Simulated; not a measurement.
# CdZn4P3Zr4S4, r2SCAN: a self-consistent calculation at fixed positions

Program: an electronic-structure code (development build), plane waves with its own PAW datasets. The cell is a stack of two films. It was generated, and needn't be a real material.

## Input

Lengths are in Å, energies in eV and positions fractional. Keys for the starting density, mixing and convergence are left out.

```yaml
crystal:
  lattice:
    - [3.711012, -0.074242, 0.079778]
    - [0.074242, -3.850004, 0.134911]
    - [0.433892, -0.733747, 21.121171]
  atoms:
    - { symbol: Cd, position: [0.393651, 0.771557, 0.285377] }
    - { symbol: Zn, position: [0.914592, 0.713024, 0.116731] }
    - { symbol: Zn, position: [0.448511, 0.232819, 0.12063] }
    - { symbol: Zn, position: [0.899703, 0.771483, 0.444584] }
    - { symbol: Zn, position: [0.419198, 0.249166, 0.453283] }
    - { symbol: P, position: [0.918791, 0.253068, 0.174592] }
    - { symbol: P, position: [0.876372, 0.281402, 0.389105] }
    - { symbol: P, position: [0.424367, 0.741187, 0.04063] }
    - { symbol: Zr, position: [0.512144, 0.740761, 0.561487] }
    - { symbol: Zr, position: [0.017736, 0.234094, 0.683901] }
    - { symbol: Zr, position: [0.544733, 0.749771, 0.804559] }
    - { symbol: Zr, position: [0.071809, 0.270995, 0.924759] }
    - { symbol: S, position: [0.020592, 0.242141, 0.568662] }
    - { symbol: S, position: [0.540497, 0.751006, 0.688295] }
    - { symbol: S, position: [0.021933, 0.267195, 0.814135] }
    - { symbol: S, position: [0.505993, 0.796388, 0.932162] }
kpoints:
  mp_grid: { grid: [5, 5, 1], shift: [0.0, 0.0, 0.0] }
magnetization:
  spin_polarized: false
scf:
  occupations: { method: fermi_dirac }
  lower_state_search: "off"
hamiltonian:
  pseudopotentials: { kind: paw }
  xc: r2scan
basis:
  ecutwfc: 500
```

## Result

- Free energy: -44259.8057 eV per cell, -2766.2379 eV per atom (its zero depends on the PAW datasets)
- Energy extrapolated to zero smearing: -44259.6759 eV per cell
- Valence electrons: 155
- k-points at the start of the run: 13
- Spin: not polarised

Electrons near each atom are the smooth valence density's integral over a sphere (radii in Å: Cd 1.40, Zn 1.40, P 1.39, Zr 1.40, S 1.32). The spheres may overlap, only waves up to 11 Å⁻¹ are summed, and the values aren't ionic charges.

| Atom | Electrons |
|---|---|
| Cd 1 | 18.49 |
| Zn 2 | 11.84 |
| Zn 3 | 11.86 |
| Zn 4 | 11.68 |
| Zn 5 | 11.67 |
| P 6 | 4.99 |
| P 7 | 4.81 |
| P 8 | 4.60 |
| Zr 9 | 10.01 |
| Zr 10 | 10.11 |
| Zr 11 | 10.12 |
| Zr 12 | 10.15 |
| S 13 | 5.62 |
| S 14 | 5.68 |
| S 15 | 5.71 |
| S 16 | 5.66 |

Long-wave Fourier components of the smooth valence density, as its integral over the cell times exp(-iG·r), in electrons:

| h k l | d, Å | Re | Im |
|---|---|---|---|
| 0 0 1 | 21.070 | -7.37 | -4.26 |
| 0 0 2 | 10.535 | 2.91 | -2.24 |
| 0 0 3 | 7.023 | -15.7 | -10.1 |
| 0 0 4 | 5.267 | -9.66 | 4.54 |
| 0 0 5 | 4.214 | -26.3 | -4.02 |
| 0 1 0 | 3.841 | 1.70 | 12.2 |
| 0 1 1 | 3.825 | 9.39 | -5.10 |
| 0 1 -1 | 3.734 | -14.3 | -3.00 |
| 1 0 0 | 3.707 | -11.9 | -5.99 |
| 0 1 2 | 3.691 | -6.57 | -8.61 |
| 1 0 1 | 3.676 | -1.73 | 8.05 |
| 1 0 -1 | 3.626 | 9.39 | -11.4 |
| 1 0 2 | 3.541 | 11.2 | 2.10 |
| 0 1 -2 | 3.532 | 3.61 | -12.0 |

This state isn't known to be the ground state.
